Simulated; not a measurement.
# PtSn3, r2SCAN: a self-consistent calculation at fixed positions

Program: an electronic-structure code (development build), plane waves with its own PAW datasets. The system is an isolated atom, molecule or cluster in a periodic box.

## Input

Lengths are in Å, energies in eV and positions fractional. Keys for the starting density, mixing and convergence are left out.

```yaml
crystal:
  lattice:
    - [12.016397, 0.0, 0.0]
    - [0.0, 12.425442, 0.0]
    - [0.0, 0.0, 12.848426]
  atoms:
    - { symbol: Pt, position: [0.542419176, 0.446050093, 0.51901619] }
    - { symbol: Sn, position: [0.628599503, 0.640825968, 0.493286622] }
    - { symbol: Sn, position: [0.371400497, 0.448675651, 0.652650365] }
    - { symbol: Sn, position: [0.483576222, 0.359174032, 0.347349635] }
kpoints:
  mp_grid: { grid: [1, 1, 1], shift: [0.0, 0.0, 0.0] }
magnetization:
  spin_polarized: false
scf:
  occupations: { method: fermi_dirac }
  lower_state_search: "off"
hamiltonian:
  pseudopotentials: { kind: paw }
  xc: r2scan
basis:
  ecutwfc: 500
```

## Result

- Free energy: -30646.3410 eV per cell, -7661.5853 eV per atom (its zero depends on the PAW datasets)
- Energy extrapolated to zero smearing: -30646.1778 eV per cell
- Valence electrons: 60
- k-points at the start of the run: 1
- Spin: not polarised

Electrons near each atom are the smooth valence density's integral over a sphere (radii in Å: Pt 1.40, Sn 1.40). The spheres may overlap, only waves up to 11 Å⁻¹ are summed, and the values aren't ionic charges.

| Atom | Electrons |
|---|---|
| Pt 1 | 16.90 |
| Sn 2 | 12.02 |
| Sn 3 | 12.01 |
| Sn 4 | 12.06 |

Long-wave Fourier components of the smooth valence density, as its integral over the cell times exp(-iG·r), in electrons:

| h k l | d, Å | Re | Im |
|---|---|---|---|
| 0 0 1 | 12.848 | -46.3 | 1.55 |
| 0 1 0 | 12.425 | -46.2 | -10.1 |
| 1 0 0 | 12.016 | -48.7 | 3.28 |
| 0 1 1 | 8.932 | 32.1 | -1.09 |
| 0 1 -1 | 8.932 | 39.6 | 8.69 |
| 1 0 1 | 8.776 | 44.1 | -6.07 |
| 1 0 -1 | 8.776 | 31.3 | -9.25 |
| 1 1 0 | 8.638 | 27.9 | 10.8 |
| 1 -1 0 | 8.638 | 47.2 | -11.8 |
| 1 1 1 | 7.168 | -23.2 | -0.48 |
| 1 1 -1 | 7.168 | -20.4 | -2.07 |
| 1 -1 1 | 7.168 | -48.0 | 12.9 |
| 1 -1 -1 | 7.168 | -26.4 | 7.27 |
| 0 0 2 | 6.424 | 19.5 | -2.84 |

This state isn't known to be the ground state.
